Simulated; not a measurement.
# BrCl, PBE: a self-consistent calculation at fixed positions

Program: an electronic-structure code (development build), plane waves with its own PAW datasets. The cell is a known structure type with other elements put in, at an estimated volume. It was generated, and needn't be a real material.

## Input

Lengths are in Å, energies in eV and positions fractional. Keys for the starting density, mixing and convergence are left out.

```yaml
crystal:
  lattice:
    - [4.631952, 0.0, 0.0]
    - [0.0, 4.631952, 0.0]
    - [0.0, 0.0, 4.631952]
  atoms:
    - { symbol: Br, position: [0.0, 0.0, 0.0] }
    - { symbol: Cl, position: [0.5, 0.5, 0.5] }
kpoints:
  mp_grid: { grid: [4, 4, 4], shift: [0.0, 0.0, 0.0] }
magnetization:
  spin_polarized: false
scf:
  occupations: { method: fermi_dirac, width: 0.0646 }
  lower_state_search: "off"
hamiltonian:
  pseudopotentials: { kind: paw }
  xc: pbe
basis:
  ecutwfc: 420
```

## Result

- Free energy: -3860.3011 eV per cell, -1930.1505 eV per atom (its zero depends on the PAW datasets)
- Energy extrapolated to zero smearing: -3860.2157 eV per cell
- Valence electrons: 14
- k-points at the start of the run: 10
- Spin: not polarised

Electrons near each atom are the smooth valence density's integral over a sphere (radii in Å: Br 1.40, Cl 1.28). The spheres may overlap, only waves up to 11 Å⁻¹ are summed, and the values aren't ionic charges.

| Atom | Electrons |
|---|---|
| Br 1 | 5.63 |
| Cl 2 | 5.84 |

Long-wave Fourier components of the smooth valence density, as its integral over the cell times exp(-iG·r), in electrons:

| h k l | d, Å | Re | Im |
|---|---|---|---|
| 0 0 1 | 4.632 | -0.50 | 0.00 |
| 0 1 0 | 4.632 | -0.50 | 0.00 |
| 1 0 0 | 4.632 | -0.50 | 0.00 |
| 0 1 1 | 3.275 | 6.98 | 0.00 |
| 0 1 -1 | 3.275 | 6.98 | 0.00 |
| 1 0 1 | 3.275 | 6.98 | 0.00 |
| 1 0 -1 | 3.275 | 6.98 | 0.00 |
| 1 1 0 | 3.275 | 6.98 | 0.00 |
| 1 -1 0 | 3.275 | 6.98 | 0.00 |
| 1 1 1 | 2.674 | -0.66 | 0.00 |
| 1 1 -1 | 2.674 | -0.66 | 0.00 |
| 1 -1 1 | 2.674 | -0.66 | 0.00 |
| 1 -1 -1 | 2.674 | -0.66 | 0.00 |
| 0 0 2 | 2.316 | 3.51 | 0.00 |

This state isn't known to be the ground state.
